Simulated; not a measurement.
# Ag6CuGe, a composed functional +U: a self-consistent calculation at fixed positions

Program: an electronic-structure code (development build), plane waves with its own PAW datasets. The cell is a known structure type with other elements put in, at an estimated volume. It was generated, and needn't be a real material.

## Input

Lengths are in Å, energies in eV and positions fractional. Keys for the starting density, mixing and convergence are left out.

```yaml
crystal:
  lattice:
    - [2.882975, 4.993459, 0.0]
    - [-2.882975, 4.993459, 0.0]
    - [-2.882975, 1.664482, 5.177744]
  atoms:
    - { symbol: Ag, position: [0.421, 0.56, 0.249] }
    - { symbol: Ag, position: [0.019, 0.172, 0.249] }
    - { symbol: Ag, position: [0.809, 0.77, 0.249] }
    - { symbol: Ag, position: [0.579, 0.44, 0.751] }
    - { symbol: Ag, position: [0.981, 0.828, 0.751] }
    - { symbol: Ag, position: [0.191, 0.23, 0.751] }
    - { symbol: Cu, position: [0.5, 0.0, 0.5] }
    - { symbol: Ge, position: [0.0, 0.0, 0.0] }
kpoints:
  mp_grid: { grid: [4, 4, 4], shift: [0.0, 0.0, 0.0] }
magnetization:
  spin_polarized: false
scf:
  occupations: { method: cold, width: 0.0867 }
  lower_state_search: "off"
hamiltonian:
  pseudopotentials: { kind: paw }
  xc:
    exchange: { pbe: { weight: 1.0, kappa: 0.629, mu: 0.1846 } }
    correlation: { pbe: { weight: 1.0, beta: 0.0399 } }
  hubbard:
    projectors: all-electron-ortho-atomic
    sites: [{ species: Cu, l: d, u_eff: 5.44 }]
basis:
  ecutwfc: 420
```

## Result

- Free energy: -56326.9881 eV per cell, -7040.8735 eV per atom (its zero depends on the PAW datasets)
- Energy extrapolated to zero smearing: -56326.9865 eV per cell
- Valence electrons: 147
- k-points at the start of the run: 14
- Spin: not polarised

Electrons near each atom are the smooth valence density's integral over a sphere (radii in Å: Ag 1.40, Cu 1.40, Ge 1.40). The spheres may overlap, only waves up to 11 Å⁻¹ are summed, and the values aren't ionic charges.

| Atom | Electrons |
|---|---|
| Ag 1 | 18.20 |
| Ag 2 | 18.20 |
| Ag 3 | 18.20 |
| Ag 4 | 18.20 |
| Ag 5 | 18.20 |
| Ag 6 | 18.20 |
| Cu 7 | 18.49 |
| Ge 8 | 14.60 |

Eigenvalues of the Hubbard occupation matrices (for one spin):

- Cu 7 3d: 0.98 0.98 1.00 1.00 1.00

Long-wave Fourier components of the smooth valence density, as its integral over the cell times exp(-iG·r), in electrons:

| h k l | d, Å | Re | Im |
|---|---|---|---|
| 0 0 1 | 5.178 | -4.49 | 0.00 |
| 1 1 0 | 4.754 | 10.0 | 0.00 |
| 0 1 1 | 4.754 | 10.0 | 0.00 |
| 1 0 0 | 4.754 | 10.0 | 0.00 |
| 0 1 0 | 4.200 | 17.6 | 0.00 |
| 1 0 -1 | 4.200 | 17.6 | 0.00 |
| 1 1 1 | 4.200 | 17.6 | 0.00 |
| 1 1 -1 | 3.065 | 33.1 | 0.00 |
| 0 1 2 | 3.065 | 33.1 | 0.00 |
| 1 0 1 | 3.065 | 33.1 | 0.00 |
| 1 2 1 | 2.883 | -8.72 | 0.00 |
| 1 -1 -1 | 2.883 | -8.72 | 0.00 |
| 2 1 0 | 2.883 | -8.72 | 0.00 |
| 0 1 -1 | 2.638 | -15.7 | 0.00 |

This state isn't known to be the ground state.
